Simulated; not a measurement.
# Se2DyKPCuHf, PBE: a self-consistent calculation at fixed positions

Program: an electronic-structure code (development build), plane waves with its own PAW datasets. The cell is a stack of two films. It was generated, and needn't be a real material.

## Input

Lengths are in Å, energies in eV and positions fractional. Keys for the starting density, mixing and convergence are left out.

```yaml
crystal:
  lattice:
    - [4.024099, -0.118833, 0.111774]
    - [2.114812, -3.435524, 0.048391]
    - [0.408973, 0.031654, 14.247392]
  atoms:
    - { symbol: Se, position: [0.072378, 0.236107, 0.290108] }
    - { symbol: Se, position: [0.828342, 0.783005, 0.086556] }
    - { symbol: Dy, position: [0.386017, 0.609166, 0.20369] }
    - { symbol: K, position: [0.628428, 0.97432, 0.460424] }
    - { symbol: P, position: [0.76776, 0.780789, 0.927727] }
    - { symbol: Cu, position: [0.823418, 0.746428, 0.672451] }
    - { symbol: Hf, position: [0.543461, 0.374372, 0.817542] }
kpoints:
  mp_grid: { grid: [5, 5, 2], shift: [0.0, 0.5, 0.0] }
magnetization:
  spin_polarized: false
scf:
  occupations: { method: fermi_dirac }
  lower_state_search: "off"
hamiltonian:
  pseudopotentials: { kind: paw }
  xc: pbe
basis:
  ecutwfc: 420
```

## Result

- Free energy: -46182.6549 eV per cell, -6597.5221 eV per atom (its zero depends on the PAW datasets)
- Energy extrapolated to zero smearing: -46182.2424 eV per cell
- Valence electrons: 111
- k-points at the start of the run: 26
- Spin: not polarised

Electrons near each atom are the smooth valence density's integral over a sphere (radii in Å: Se 1.40, Dy 1.40, K 1.40, P 1.39, Cu 1.40, Hf 1.40). The spheres may overlap, only waves up to 11 Å⁻¹ are summed, and the values aren't ionic charges.

| Atom | Electrons |
|---|---|
| Se 1 | 15.34 |
| Se 2 | 15.18 |
| Dy 3 | 18.22 |
| K 4 | 7.86 |
| P 5 | 4.52 |
| Cu 6 | 18.09 |
| Hf 7 | 23.64 |

Long-wave Fourier components of the smooth valence density, as its integral over the cell times exp(-iG·r), in electrons:

| h k l | d, Å | Re | Im |
|---|---|---|---|
| 0 0 1 | 14.230 | 12.7 | -2.28 |
| 0 0 2 | 7.115 | -37.7 | -5.92 |
| 0 0 3 | 4.743 | -11.8 | -2.62 |
| 0 0 4 | 3.558 | -0.77 | -4.43 |
| 1 1 0 | 3.544 | -3.87 | 17.0 |
| 1 1 1 | 3.477 | -7.18 | 5.71 |
| 1 1 -1 | 3.402 | 32.9 | 9.23 |
| 0 1 0 | 3.372 | -14.5 | 13.5 |
| 1 0 0 | 3.361 | -8.84 | 20.9 |
| 1 0 1 | 3.309 | -32.1 | -11.1 |
| 0 1 -1 | 3.286 | -11.8 | 8.84 |
| 0 1 1 | 3.276 | -10.6 | -1.80 |
| 1 0 -1 | 3.235 | 17.0 | 13.2 |
| 1 1 2 | 3.233 | -10.8 | 24.0 |

This state isn't known to be the ground state.
